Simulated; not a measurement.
# LuAg3, r2SCAN: a self-consistent calculation at fixed positions

Program: an electronic-structure code (development build), plane waves with its own PAW datasets. The cell is a known structure type with other elements put in, at an estimated volume. It was generated, and needn't be a real material.

## Input

Lengths are in Å, energies in eV and positions fractional. Keys for the starting density, mixing and convergence are left out.

```yaml
crystal:
  lattice:
    - [4.246407, 0.0, 0.0]
    - [0.0, 4.246407, 0.0]
    - [0.0, 0.0, 4.246407]
  atoms:
    - { symbol: Lu, position: [0.0, 0.0, 0.0] }
    - { symbol: Ag, position: [0.0, 0.5, 0.5] }
    - { symbol: Ag, position: [0.5, 0.0, 0.5] }
    - { symbol: Ag, position: [0.5, 0.5, 0.0] }
kpoints:
  mp_grid: { grid: [4, 4, 4], shift: [0.0, 0.0, 0.0] }
magnetization:
  spin_polarized: false
scf:
  occupations: { method: cold, width: 0.2121 }
  lower_state_search: "off"
hamiltonian:
  pseudopotentials: { kind: paw }
  xc: r2scan
basis:
  ecutwfc: 500
```

## Result

- Free energy: -37555.9476 eV per cell, -9388.9869 eV per atom (its zero depends on the PAW datasets)
- Energy extrapolated to zero smearing: -37555.9494 eV per cell
- Valence electrons: 82
- k-points at the start of the run: 10
- Spin: not polarised

Electrons near each atom are the smooth valence density's integral over a sphere (radii in Å: Lu 1.40, Ag 1.40). The spheres may overlap, only waves up to 11 Å⁻¹ are summed, and the values aren't ionic charges.

| Atom | Electrons |
|---|---|
| Lu 1 | 22.82 |
| Ag 2 | 18.15 |
| Ag 3 | 18.15 |
| Ag 4 | 18.15 |

Long-wave Fourier components of the smooth valence density, as its integral over the cell times exp(-iG·r), in electrons:

| h k l | d, Å | Re | Im |
|---|---|---|---|
| 0 0 1 | 4.246 | 4.78 | 0.00 |
| 0 1 0 | 4.246 | 4.78 | 0.00 |
| 1 0 0 | 4.246 | 4.78 | 0.00 |
| 0 1 1 | 3.003 | 4.50 | 0.00 |
| 0 1 -1 | 3.003 | 4.50 | 0.00 |
| 1 0 1 | 3.003 | 4.50 | 0.00 |
| 1 0 -1 | 3.003 | 4.50 | 0.00 |
| 1 1 0 | 3.003 | 4.50 | 0.00 |
| 1 -1 0 | 3.003 | 4.50 | 0.00 |
| 1 1 1 | 2.452 | 46.8 | 0.00 |
| 1 1 -1 | 2.452 | 46.8 | 0.00 |
| 1 -1 1 | 2.452 | 46.8 | 0.00 |
| 1 -1 -1 | 2.452 | 46.8 | 0.00 |
| 0 0 2 | 2.123 | 40.4 | 0.00 |

This state isn't known to be the ground state.
